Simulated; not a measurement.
# O16Te4Se4, r2SCAN: a self-consistent calculation at fixed positions

Program: an electronic-structure code (development build), plane waves with its own PAW datasets. The cell is strained, with displaced atoms. It was generated, and needn't be a real material.

## Input

Lengths are in Å, energies in eV and positions fractional. Keys for the starting density, mixing and convergence are left out.

```yaml
crystal:
  lattice:
    - [8.299728, 0.040644, -0.020959]
    - [-0.047851, 6.572436, -0.058752]
    - [-2.061763, -3.356035, 6.135844]
  atoms:
    - { symbol: O, position: [0.186246, 0.798437, 0.210553] }
    - { symbol: O, position: [0.688778, 0.787851, 0.193913] }
    - { symbol: Te, position: [0.189085, 0.120874, 0.227436] }
    - { symbol: Te, position: [0.68135, 0.128507, 0.242681] }
    - { symbol: O, position: [0.41747, 0.259006, 0.488592] }
    - { symbol: O, position: [0.920813, 0.254135, 0.509614] }
    - { symbol: O, position: [0.337636, 0.060878, 0.113257] }
    - { symbol: O, position: [0.848068, 0.070492, 0.121877] }
    - { symbol: O, position: [0.180786, 0.410552, 0.211688] }
    - { symbol: O, position: [0.66732, 0.410669, 0.202989] }
    - { symbol: O, position: [0.405205, 0.748173, 0.500076] }
    - { symbol: O, position: [0.922254, 0.742272, 0.49911] }
    - { symbol: Se, position: [0.435973, 0.367857, 0.764991] }
    - { symbol: Se, position: [0.939195, 0.360857, 0.75186] }
    - { symbol: Te, position: [0.30739, 0.894684, 0.765374] }
    - { symbol: Te, position: [0.805101, 0.885781, 0.780003] }
    - { symbol: O, position: [0.0611, 0.966393, 0.928522] }
    - { symbol: O, position: [0.553927, 0.966409, 0.913335] }
    - { symbol: O, position: [0.325082, 0.555507, 0.781241] }
    - { symbol: O, position: [0.817251, 0.587484, 0.784614] }
    - { symbol: O, position: [0.322095, 0.201987, 0.787211] }
    - { symbol: O, position: [0.826813, 0.215247, 0.787098] }
    - { symbol: Se, position: [0.315951, 0.615401, 0.264236] }
    - { symbol: Se, position: [0.809303, 0.615237, 0.241301] }
kpoints:
  mp_grid: { grid: [3, 3, 3], shift: [0.0, 0.0, 0.0] }
magnetization:
  spin_polarized: false
scf:
  occupations: { method: cold, width: 0.1944 }
  lower_state_search: "off"
hamiltonian:
  pseudopotentials: { kind: paw }
  xc: r2scan
basis:
  ecutwfc: 500
```

## Result

- Free energy: -58959.6106 eV per cell, -2456.6504 eV per atom (its zero depends on the PAW datasets)
- Energy extrapolated to zero smearing: -58959.6106 eV per cell
- Valence electrons: 224
- k-points at the start of the run: 14
- Spin: not polarised

Electrons near each atom are the smooth valence density's integral over a sphere (radii in Å: O 0.95, Te 1.40, Se 1.40). The spheres may overlap, only waves up to 11 Å⁻¹ are summed, and the values aren't ionic charges.

| Atom | Electrons |
|---|---|
| O 1 | 5.85 |
| O 2 | 5.95 |
| Te 3 | 15.64 |
| Te 4 | 14.64 |
| O 5 | 5.81 |
| O 6 | 6.05 |
| O 7 | 6.09 |
| O 8 | 5.88 |
| O 9 | 6.07 |
| O 10 | 5.94 |
| O 11 | 6.20 |
| O 12 | 5.86 |
| Se 13 | 18.15 |
| Se 14 | 18.35 |
| Te 15 | 14.21 |
| Te 16 | 14.12 |
| O 17 | 5.86 |
| O 18 | 5.80 |
| O 19 | 6.05 |
| O 20 | 5.83 |
| O 21 | 6.12 |
| O 22 | 6.14 |
| Se 23 | 18.40 |
| Se 24 | 17.65 |

Long-wave Fourier components of the smooth valence density, as the integral over the cell of the density times exp(-iG·r), in electrons:

| h k l | d, Å | Re | Im |
|---|---|---|---|
| 1 0 0 | 7.847 | -1.06 | -1.53 |
| 0 0 1 | 6.100 | 14.4 | -2.30 |
| 0 1 -1 | 5.832 | 8.69 | -3.20 |
| 1 0 -1 | 5.822 | 0.55 | 1.22 |
| 0 1 0 | 5.741 | 6.53 | -7.64 |
| 1 1 -1 | 5.053 | -3.35 | 1.03 |
| 1 -1 0 | 5.035 | 2.12 | -1.77 |
| 1 -1 1 | 4.380 | 2.77 | -2.59 |
| 1 1 0 | 4.315 | 0.10 | -1.21 |
| 1 0 1 | 4.199 | -0.45 | 2.84 |
| 2 0 -1 | 3.934 | 35.4 | -55.5 |
| 2 0 0 | 3.924 | -43.2 | 53.1 |
| 1 1 -2 | 3.572 | 8.98 | -1.54 |
| 1 -1 -1 | 3.524 | 6.02 | -2.45 |

This state isn't known to be the ground state.
